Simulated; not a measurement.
# AgAlS2, a composed functional: a self-consistent calculation at fixed positions

Program: an electronic-structure code (development build), plane waves with its own PAW datasets. The cell matches entry 7209296 of the Crystallography Open Database, at 1.002 times its volume per atom.

## Input

Lengths are in Å, energies in eV and positions fractional. Keys for the starting density, mixing and convergence are left out.

```yaml
crystal:
  lattice:
    - [3.50181, 0.0, 0.0]
    - [-1.750905, 3.032657, 0.0]
    - [0.0, 0.0, 6.843537]
  atoms:
    - { symbol: Ag, position: [0.3333, 0.6667, 0.545] }
    - { symbol: Al, position: [0.0, 0.0, 0.0] }
    - { symbol: S, position: [0.3333, 0.6667, 0.186] }
    - { symbol: S, position: [0.6667, 0.3333, 0.814] }
kpoints:
  mp_grid: { grid: [4, 4, 2], shift: [0, 0, 0] }
magnetization:
  spin_polarized: false
scf:
  occupations: { method: gaussian, width: 0.0195 }
hamiltonian:
  pseudopotentials: { kind: paw }
  xc:
    exchange: pbe
    correlation: pbe
    exx: { coeff: 0.279, omega: 0.124 }
basis:
  ecutwfc: 420
```

## Result

The hybrid ran on the mesh above. Its free energy and density were then corrected to a 6×6×3 mesh, by adding the change that a PBE run showed between the two meshes.

- Free energy: -9940.6556 eV per cell, -2485.1639 eV per atom (its zero depends on the PAW datasets)
- Valence electrons: 34
- k-points at the start of the run: 14
- Spin: not polarised

Electrons near each atom are the smooth valence density's integral over a sphere (radii in Å: Ag 1.40, Al 1.40, S 1.32). The spheres may overlap, only waves up to 11 Å⁻¹ are summed, and the values aren't ionic charges.

| Atom | Electrons |
|---|---|
| Ag 1 | 17.97 |
| Al 2 | 2.42 |
| S 3 | 5.53 |
| S 4 | 5.54 |

Long-wave Fourier components of the smooth valence density, as the integral over the cell of the density times exp(-iG·r), in electrons:

| h k l | d, Å | Re | Im |
|---|---|---|---|
| 0 0 1 | 6.843 | -10.5 | 4.79 |
| 0 0 2 | 3.422 | 7.89 | -7.40 |
| 0 1 0 | 3.033 | -8.61 | 11.0 |
| 1 0 0 | 3.033 | -8.61 | -11.0 |
| 1 -1 0 | 3.033 | -8.62 | 11.0 |
| 0 1 1 | 2.773 | 5.90 | -11.6 |
| 0 1 -1 | 2.773 | 4.34 | -8.26 |
| 1 0 1 | 2.773 | 4.34 | 8.26 |
| 1 0 -1 | 2.773 | 5.90 | 11.6 |
| 1 -1 1 | 2.773 | 5.90 | -11.6 |
| 1 -1 -1 | 2.773 | 4.34 | -8.25 |
| 0 0 3 | 2.281 | -9.21 | 7.41 |
| 0 1 2 | 2.270 | 3.01 | 9.89 |
| 0 1 -2 | 2.270 | -9.63 | 4.60 |

This state isn't known to be the ground state.
